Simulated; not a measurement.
# Pd2Si2Th, PBE0: a self-consistent calculation at fixed positions

Program: an electronic-structure code (development build), plane waves with its own PAW datasets. The cell matches entry 1539346 of the Crystallography Open Database, at 1.031 times its volume per atom.

## Input

Lengths are in Å, energies in eV and positions fractional. Keys for the starting density, mixing and convergence are left out.

```yaml
crystal:
  lattice:
    - [0.0, 4.230385, 0.0]
    - [4.230385, 0.0, 0.0]
    - [2.115193, 2.115193, -5.011395]
  atoms:
    - { symbol: Pd, position: [0.75, 0.25, 0.5], spin: 1.0 }
    - { symbol: Pd, position: [0.25, 0.75, 0.5], spin: 1.0 }
    - { symbol: Si, position: [0.375, 0.375, 0.25], spin: 0.0 }
    - { symbol: Si, position: [0.625, 0.625, 0.75], spin: 0.0 }
    - { symbol: Th, position: [0.0, 0.0, 0.0], spin: 0.0 }
kpoints:
  mp_grid: { grid: [3, 3, 2], shift: [0, 0, 0] }
magnetization:
  spin_polarized: true
scf:
  occupations: { method: fermi_dirac }
hamiltonian:
  pseudopotentials: { kind: paw }
  xc: pbe0
basis:
  ecutwfc: 420
```

## Result

The hybrid ran on the mesh above. Its free energy and density were then corrected to a 5×5×4 mesh, by adding the change that a PBE run showed between the two meshes.

- Free energy: -28460.1180 eV per cell, -5692.0236 eV per atom (its zero depends on the PAW datasets)
- Valence electrons: 56
- k-points at the start of the run: 8
- Spin: collinear, with every site's spin moment under 0.01 μB

Electrons near each atom are the smooth valence density's integral over a sphere (radii in Å: Pd 1.40, Si 1.40, Th 1.40). The spheres may overlap, only waves up to 11 Å⁻¹ are summed, and the values aren't ionic charges.

| Atom | Electrons |
|---|---|
| Pd 1 | 17.64 |
| Pd 2 | 17.64 |
| Si 3 | 3.63 |
| Si 4 | 3.63 |
| Th 5 | 8.40 |

Long-wave Fourier components of the smooth valence density, as its integral over the cell times exp(-iG·r), in electrons:

| h k l | d, Å | Re | Im |
|---|---|---|---|
| 0 0 1 | 5.011 | -22.9 | 0.00 |
| 0 1 1 | 3.897 | 3.10 | 0.00 |
| 1 0 1 | 3.897 | 3.10 | 0.00 |
| 0 1 0 | 3.897 | 3.11 | 0.00 |
| 1 0 0 | 3.897 | 3.11 | 0.00 |
| 1 1 1 | 2.991 | -17.6 | 0.00 |
| 1 -1 0 | 2.991 | -17.6 | 0.00 |
| 0 1 2 | 2.622 | 3.59 | 0.00 |
| 0 1 -1 | 2.622 | 3.59 | 0.00 |
| 1 0 2 | 2.622 | 3.59 | 0.00 |
| 1 0 -1 | 2.622 | 3.59 | 0.00 |
| 1 1 2 | 2.568 | 22.8 | 0.00 |
| 1 1 0 | 2.568 | 22.8 | 0.00 |
| 1 -1 1 | 2.568 | 22.8 | 0.00 |

This state isn't known to be the ground state.
